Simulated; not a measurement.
# C2H5, PBE: a self-consistent calculation at fixed positions

Program: an electronic-structure code (development build), plane waves with its own PAW datasets. The system is an isolated atom, molecule or cluster in a periodic box.

## Input

Lengths are in Å, energies in eV and positions fractional. Keys for the starting density, mixing and convergence are left out.

```yaml
crystal:
  lattice:
    - [11.30635, 0.0, 0.0]
    - [0.0, 12.129598, 0.0]
    - [0.0, 0.0, 11.890226]
  atoms:
    - { symbol: C, position: [0.424751204, 0.527875192, 0.46857222], spin: 1.0 }
    - { symbol: C, position: [0.513853247, 0.467028723, 0.541572216] }
    - { symbol: H, position: [0.409447151, 0.484571068, 0.390822249] }
    - { symbol: H, position: [0.457244559, 0.61006277, 0.449977288] }
    - { symbol: H, position: [0.590552849, 0.451651684, 0.492460865] }
    - { symbol: H, position: [0.536750818, 0.514800419, 0.609177751] }
    - { symbol: H, position: [0.478028669, 0.38993723, 0.565613444] }
kpoints:
  mp_grid: { grid: [1, 1, 1], shift: [0.0, 0.0, 0.0] }
magnetization:
  spin_polarized: true
scf:
  occupations: { method: gaussian, width: 0.0147 }
hamiltonian:
  pseudopotentials: { kind: paw }
  xc: pbe
basis:
  ecutwfc: 420
```

## Result

- Free energy: -580.2309 eV per cell, -82.8901 eV per atom (its zero depends on the PAW datasets)
- Energy extrapolated to zero smearing: -580.2309 eV per cell
- Valence electrons: 13
- k-points at the start of the run: 1
- Spin: collinear
- Total spin moment of the cell: about 1.0 μB

Electrons near each atom are the smooth valence density's integral over a sphere (radii in Å: C 1.06, H 0.66). The spheres may overlap, only waves up to 11 Å⁻¹ are summed, and the values aren't ionic charges. The spin moments are the program's own, from other spheres that don't overlap.

| Atom | Electrons | Spin moment, μB |
|---|---|---|
| C 1 | 4.25 | 0.17 |
| C 2 | 4.77 | 0.00 |
| H 3 | 0.89 | 0.00 |
| H 4 | 0.88 | 0.00 |
| H 5 | 0.90 | 0.02 |
| H 6 | 0.96 | 0.00 |
| H 7 | 0.92 | 0.01 |

Long-wave Fourier components of the smooth valence density, as its integral over the cell times exp(-iG·r), in electrons:

| h k l | d, Å | Re | Im |
|---|---|---|---|
| 0 1 0 | 12.130 | -12.0 | -0.40 |
| 0 0 1 | 11.890 | -11.8 | 0.30 |
| 1 0 0 | 11.306 | -11.7 | -1.65 |
| 0 1 1 | 8.491 | 11.5 | 0.09 |
| 0 1 -1 | 8.491 | 10.2 | 0.61 |
| 1 1 0 | 8.271 | 11.3 | 1.94 |
| 1 -1 0 | 8.271 | 10.2 | 1.08 |
| 1 0 1 | 8.193 | 9.77 | 1.03 |
| 1 0 -1 | 8.193 | 11.5 | 1.94 |
| 1 1 1 | 6.790 | -10.1 | -1.43 |
| 1 1 -1 | 6.790 | -10.6 | -2.05 |
| 1 -1 1 | 6.790 | -7.81 | -0.46 |
| 1 -1 -1 | 6.790 | -10.7 | -1.49 |
| 0 2 0 | 6.065 | 9.37 | 0.70 |

This state isn't known to be the ground state.
